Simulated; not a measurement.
# Ge2Co2Ru2, revPBE with spin-orbit coupling: a self-consistent calculation at fixed positions

Program: an electronic-structure code (development build), plane waves with its own PAW datasets. The cell is a known structure type with other elements put in, then strained and with its atoms displaced. It was generated, and needn't be a real material.

## Input

Lengths are in Å, energies in eV and positions fractional. Keys for the starting density, mixing and convergence are left out.

```yaml
crystal:
  lattice:
    - [4.102598, 0.008753, 0.002126]
    - [-2.043719, 3.536909, -0.002619]
    - [0.002673, -0.002259, 5.132484]
  atoms:
    - { symbol: Ge, position: [0.428935, 0.757111, 0.737538] }
    - { symbol: Ge, position: [0.768991, 0.408907, 0.286292] }
    - { symbol: Co, position: [0.382339, 0.677654, 0.190763] }
    - { symbol: Co, position: [0.661849, 0.345766, 0.731012] }
    - { symbol: Ru, position: [0.063365, 0.085405, 0.98439] }
    - { symbol: Ru, position: [0.948633, 0.970657, 0.453464] }
kpoints:
  mp_grid: { grid: [5, 5, 4], shift: [0.5, 0.0, 0.5] }
magnetization:
  noncollinear: true
  spin_orbit: true
scf:
  occupations: { method: gaussian, width: 0.1409 }
hamiltonian:
  pseudopotentials: { kind: paw_fr }
  xc: revpbe
basis:
  ecutwfc: 420
```

## Result

- Free energy: -30626.6056 eV per cell, -5104.4343 eV per atom (its zero depends on the PAW datasets)
- Energy extrapolated to zero smearing: -30626.5670 eV per cell
- Valence electrons: 94
- k-points at the start of the run: 50
- Spin: spinor wavefunctions, with every site's spin moment under 0.01 μB

Electrons near each atom are the smooth valence density's integral over a sphere (radii in Å: Ge 1.40, Co 1.39, Ru 1.40). The spheres may overlap, only waves up to 11 Å⁻¹ are summed, and the values aren't ionic charges.

| Atom | Electrons |
|---|---|
| Ge 1 | 13.75 |
| Ge 2 | 13.83 |
| Co 3 | 17.32 |
| Co 4 | 17.31 |
| Ru 5 | 15.44 |
| Ru 6 | 15.73 |

Long-wave Fourier components of the smooth valence density, as its integral over the cell times exp(-iG·r), in electrons:

| h k l | d, Å | Re | Im |
|---|---|---|---|
| 0 0 1 | 5.133 | 0.53 | -1.32 |
| 1 0 0 | 3.557 | -4.84 | 7.62 |
| 1 -1 0 | 3.543 | 0.88 | 4.86 |
| 0 1 0 | 3.541 | -1.73 | 2.23 |
| 1 0 1 | 2.924 | -5.89 | -22.2 |
| 1 0 -1 | 2.923 | 1.76 | -3.34 |
| 1 -1 1 | 2.918 | 8.61 | 4.70 |
| 0 1 -1 | 2.916 | -7.35 | -5.22 |
| 1 -1 -1 | 2.914 | -5.84 | 8.90 |
| 0 1 1 | 2.914 | 6.95 | 3.72 |
| 0 0 2 | 2.566 | -21.4 | -1.89 |
| 1 0 2 | 2.082 | 19.8 | 4.54 |
| 1 0 -2 | 2.081 | 33.7 | -19.4 |
| 1 -1 2 | 2.080 | 32.0 | 7.84 |

This state isn't known to be the ground state.
